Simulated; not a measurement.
# MgB2, a composed functional: a self-consistent calculation at fixed positions

Program: an electronic-structure code (development build), plane waves with its own PAW datasets. The cell matches entry 1000026 of the Crystallography Open Database, at 1.040 times its volume per atom.

## Input

Lengths are in Å, energies in eV and positions fractional. Keys for the starting density, mixing and convergence are left out.

```yaml
crystal:
  lattice:
    - [3.125856, 0.0, 0.0]
    - [-1.562928, 2.707073, 0.0]
    - [0.0, 0.0, 3.569657]
  atoms:
    - { symbol: Mg, position: [0.0, 0.0, 0.0] }
    - { symbol: B, position: [0.3333, 0.6667, 0.5] }
    - { symbol: B, position: [0.6666, 0.3333, 0.5] }
kpoints:
  mp_grid: { grid: [7, 7, 5], shift: [0.0, 0.0, 0.0] }
magnetization:
  spin_polarized: false
scf:
  occupations: { method: fermi_dirac }
  lower_state_search: "off"
hamiltonian:
  pseudopotentials: { kind: paw }
  xc:
    exchange: { pbe: { weight: 1.0, kappa: 1.048, mu: 0.1552 } }
    correlation: { pbe: { weight: 1.0, beta: 0.0696 } }
basis:
  ecutwfc: 420
```

## Result

- Free energy: -2223.0685 eV per cell, -741.0228 eV per atom (its zero depends on the PAW datasets)
- Energy extrapolated to zero smearing: -2223.0584 eV per cell
- Valence electrons: 16
- k-points at the start of the run: 48
- Spin: not polarised

Electrons near each atom are the smooth valence density's integral over a sphere (radii in Å: Mg 1.40, B 1.15). The spheres may overlap, only waves up to 11 Å⁻¹ are summed, and the values aren't ionic charges.

| Atom | Electrons |
|---|---|
| Mg 1 | 9.26 |
| B 2 | 3.09 |
| B 3 | 3.09 |

Long-wave Fourier components of the smooth valence density, as its integral over the cell times exp(-iG·r), in electrons:

| h k l | d, Å | Re | Im |
|---|---|---|---|
| 0 0 1 | 3.570 | 4.05 | 0.00 |
| 0 1 0 | 2.707 | 5.60 | 0.00 |
| 1 0 0 | 2.707 | 5.60 | 0.00 |
| 1 -1 0 | 2.707 | 5.60 | 0.00 |
| 0 1 1 | 2.157 | 6.65 | 0.00 |
| 0 1 -1 | 2.157 | 6.65 | 0.00 |
| 1 0 1 | 2.157 | 6.66 | 0.00 |
| 1 0 -1 | 2.157 | 6.66 | 0.00 |
| 1 -1 1 | 2.157 | 6.66 | 0.00 |
| 1 -1 -1 | 2.157 | 6.66 | 0.00 |
| 0 0 2 | 1.785 | 5.92 | 0.00 |
| 1 1 0 | 1.563 | 4.81 | 0.00 |
| 1 -2 0 | 1.563 | 4.81 | 0.00 |
| 2 -1 0 | 1.563 | 4.81 | 0.00 |

This state isn't known to be the ground state.
